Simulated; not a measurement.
# SnF2N2H4, a composed functional: a self-consistent calculation at fixed positions

Program: an electronic-structure code (development build), plane waves with its own PAW datasets. The cell is a crystal's, with a point defect. It was generated, and needn't be a real material.

## Input

Lengths are in Å, energies in eV and positions fractional. Keys for the starting density, mixing and convergence are left out.

```yaml
crystal:
  lattice:
    - [-0.024131, 3.227546, -0.021799]
    - [5.128162, -1.653486, -0.000545]
    - [1.316705, 0.022419, -4.758039]
  atoms:
    - { symbol: Sn, position: [0.985725, 0.991355, 0.00371] }
    - { symbol: F, position: [0.883739, 0.764866, 0.762214] }
    - { symbol: F, position: [0.112815, 0.242743, 0.246522] }
    - { symbol: "N", position: [0.589741, 0.205108, 0.777696] }
    - { symbol: H, position: [0.387517, 0.79393, 0.214631] }
    - { symbol: "N", position: [0.613745, 0.216321, 0.570663] }
    - { symbol: H, position: [0.409654, 0.782362, 0.429891] }
    - { symbol: H, position: [0.702298, 0.407466, 0.778421] }
    - { symbol: H, position: [0.297595, 0.60143, 0.220594] }
kpoints:
  mp_grid: { grid: [6, 4, 4], shift: [0.0, 0.0, 0.0] }
magnetization:
  spin_polarized: false
scf:
  occupations: { method: fermi_dirac, width: 0.0784 }
  lower_state_search: "off"
hamiltonian:
  pseudopotentials: { kind: paw }
  xc: { exchange: { rpbe: 0.61, b88: 0.39 }, correlation: lda }
basis:
  ecutwfc: 420
```

## Result

- Free energy: -8569.1989 eV per cell, -952.1332 eV per atom (its zero depends on the PAW datasets)
- Energy extrapolated to zero smearing: -8569.1855 eV per cell
- Valence electrons: 42
- k-points at the start of the run: 52
- Spin: not polarised

Electrons near each atom are the smooth valence density's integral over a sphere (radii in Å: Sn 1.40, F 0.96, N 1.02, H 0.66). The spheres may overlap, only waves up to 11 Å⁻¹ are summed, and the values aren't ionic charges.

| Atom | Electrons |
|---|---|
| Sn 1 | 12.95 |
| F 2 | 6.80 |
| F 3 | 6.75 |
| N 4 | 6.58 |
| H 5 | 0.77 |
| N 6 | 6.11 |
| H 7 | 0.61 |
| H 8 | 0.92 |
| H 9 | 0.61 |

Long-wave Fourier components of the smooth valence density, as its integral over the cell times exp(-iG·r), in electrons:

| h k l | d, Å | Re | Im |
|---|---|---|---|
| 0 1 0 | 4.927 | 13.0 | -5.91 |
| 0 0 1 | 4.755 | 7.99 | 4.25 |
| 0 1 1 | 4.001 | 3.79 | 4.43 |
| 1 -1 0 | 3.083 | 9.37 | -2.95 |
| 1 0 0 | 3.050 | 9.54 | 4.11 |
| 0 1 -1 | 3.037 | 12.5 | 1.67 |
| 1 0 1 | 2.688 | -1.08 | -3.67 |
| 1 -1 -1 | 2.675 | -1.78 | 3.62 |
| 1 -1 1 | 2.507 | 20.2 | -1.32 |
| 0 2 1 | 2.476 | 8.69 | -1.43 |
| 0 2 0 | 2.464 | -8.43 | -0.93 |
| 1 0 -1 | 2.462 | 19.0 | 2.40 |
| 0 1 2 | 2.410 | 4.50 | 0.56 |
| 0 0 2 | 2.377 | -4.49 | -0.59 |

This state isn't known to be the ground state.
